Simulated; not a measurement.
# Si2Ni4, ωPBEh: a self-consistent calculation at fixed positions

Program: an electronic-structure code (development build), plane waves with its own PAW datasets. The cell is strained, with displaced atoms. It was generated, and needn't be a real material.

## Input

Lengths are in Å, energies in eV and positions fractional. Keys for the starting density, mixing and convergence are left out.

```yaml
crystal:
  lattice:
    - [3.843371, 0.07322, -0.000266]
    - [-1.858275, 3.296856, 0.011933]
    - [-0.000341, 0.017511, 4.967866]
  atoms:
    - { symbol: Si, position: [0.313382, 0.646319, 0.768575] }
    - { symbol: Si, position: [0.65879, 0.328685, 0.248499] }
    - { symbol: Ni, position: [0.98149, 0.970114, 0.968603], spin: 2.0 }
    - { symbol: Ni, position: [0.940839, 0.933529, 0.521303], spin: 2.0 }
    - { symbol: Ni, position: [0.378596, 0.687369, 0.244669], spin: 2.0 }
    - { symbol: Ni, position: [0.633313, 0.330087, 0.764771], spin: 2.0 }
kpoints:
  mp_grid: { grid: [5, 5, 4], shift: [0, 0, 0] }
magnetization:
  spin_polarized: true
scf:
  occupations: { method: fermi_dirac }
hamiltonian:
  pseudopotentials: { kind: paw }
  xc: wpbeh
basis:
  ecutwfc: 420
```

## Result

- Free energy: -24628.4481 eV per cell, -4104.7414 eV per atom (its zero depends on the PAW datasets)
- Energy extrapolated to zero smearing: -24628.4213 eV per cell
- Valence electrons: 80
- k-points at the start of the run: 51
- Spin: collinear, with every site's spin moment under 0.01 μB

Electrons near each atom are the smooth valence density's integral over a sphere (radii in Å: Si 1.40, Ni 1.38). The spheres may overlap, only waves up to 11 Å⁻¹ are summed, and the values aren't ionic charges.

| Atom | Electrons |
|---|---|
| Si 1 | 4.12 |
| Si 2 | 3.99 |
| Ni 3 | 18.29 |
| Ni 4 | 18.18 |
| Ni 5 | 18.41 |
| Ni 6 | 18.56 |

Long-wave Fourier components of the smooth valence density, as its integral over the cell times exp(-iG·r), in electrons:

| h k l | d, Å | Re | Im |
|---|---|---|---|
| 0 0 1 | 4.968 | 2.19 | 5.26 |
| 1 0 0 | 3.384 | 6.33 | 7.58 |
| 0 1 0 | 3.332 | 13.3 | 9.11 |
| 1 -1 0 | 3.274 | 17.4 | -1.86 |
| 1 0 1 | 2.801 | -18.9 | 2.36 |
| 1 0 -1 | 2.792 | 17.8 | -7.88 |
| 0 1 1 | 2.776 | 21.0 | -0.75 |
| 0 1 -1 | 2.758 | -21.1 | -6.21 |
| 1 -1 -1 | 2.739 | -24.2 | -5.73 |
| 1 -1 1 | 2.729 | 22.6 | 3.75 |
| 0 0 2 | 2.484 | -2.20 | 3.07 |
| 1 0 2 | 2.006 | 32.4 | 5.04 |
| 1 0 -2 | 1.999 | 35.0 | 3.74 |
| 0 1 2 | 1.998 | 30.5 | 6.02 |

This state isn't known to be the ground state.
